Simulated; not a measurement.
# Ge2Ba2Al2H2, PBEsol with spin-orbit coupling: a self-consistent calculation at fixed positions

Program: an electronic-structure code (development build), plane waves with its own PAW datasets. The cell is a crystal's, with a point defect. It was generated, and needn't be a real material.

## Input

Lengths are in Å, energies in eV and positions fractional. Keys for the starting density, mixing and convergence are left out.

```yaml
crystal:
  lattice:
    - [6.835764, 3.992307, 0.1424]
    - [-2.115312, 3.709504, -0.059289]
    - [0.121066, -0.012292, 4.926664]
  atoms:
    - { symbol: Ge, position: [0.027704, 0.985089, 0.97649] }
    - { symbol: Ba, position: [0.515134, 0.53887, 0.966415] }
    - { symbol: Al, position: [0.321088, 0.002623, 0.537933] }
    - { symbol: Al, position: [0.849866, 0.520065, 0.469394] }
    - { symbol: Ge, position: [0.156807, 0.486442, 0.481796] }
    - { symbol: Ba, position: [0.63424, 0.021551, 0.47634] }
    - { symbol: H, position: [0.353227, 0.026635, 0.877539] }
    - { symbol: H, position: [0.839792, 0.50414, 0.901034] }
kpoints:
  mp_grid: { grid: [3, 4, 4], shift: [0.5, 0.0, 0.5] }
magnetization:
  noncollinear: true
  spin_orbit: true
scf:
  occupations: { method: methfessel_paxton, width: 0.1066 }
hamiltonian:
  pseudopotentials: { kind: paw_fr }
  xc: pbesol
basis:
  ecutwfc: 420
```

## Result

- Free energy: -21317.2096 eV per cell, -2664.6512 eV per atom (its zero depends on the PAW datasets)
- Energy extrapolated to zero smearing: -21317.2086 eV per cell
- Valence electrons: 56
- k-points at the start of the run: 24
- Spin: spinor wavefunctions, with every site's spin moment under 0.01 μB

Electrons near each atom are the smooth valence density's integral over a sphere (radii in Å: Ge 1.40, Ba 1.40, Al 1.40, H 0.66). The spheres may overlap, only waves up to 11 Å⁻¹ are summed, and the values aren't ionic charges.

| Atom | Electrons |
|---|---|
| Ge 1 | 12.37 |
| Ba 2 | 7.49 |
| Al 3 | 2.42 |
| Al 4 | 2.12 |
| Ge 5 | 12.91 |
| Ba 6 | 7.75 |
| H 7 | 0.65 |
| H 8 | 0.53 |

Long-wave Fourier components of the smooth valence density, as the integral over the cell of the density times exp(-iG·r), in electrons:

| h k l | d, Å | Re | Im |
|---|---|---|---|
| 1 0 0 | 7.911 | 6.63 | -6.36 |
| 0 0 1 | 4.923 | -2.23 | 1.96 |
| 0 1 0 | 4.269 | 0.00 | 0.72 |
| 1 0 1 | 4.253 | 3.15 | 3.96 |
| 1 0 -1 | 4.110 | 2.70 | 4.14 |
| 2 0 0 | 3.956 | 8.74 | -16.4 |
| 1 1 0 | 3.774 | 3.65 | 7.09 |
| 1 -1 0 | 3.739 | 4.58 | 7.26 |
| 0 1 -1 | 3.272 | 12.7 | 1.44 |
| 0 1 1 | 3.180 | 11.9 | 4.64 |
| 2 0 1 | 3.143 | 15.3 | 11.0 |
| 1 -1 1 | 3.042 | 22.1 | -10.2 |
| 2 0 -1 | 3.027 | 18.2 | 6.28 |
| 1 1 -1 | 3.006 | 18.0 | -14.6 |

This state isn't known to be the ground state.
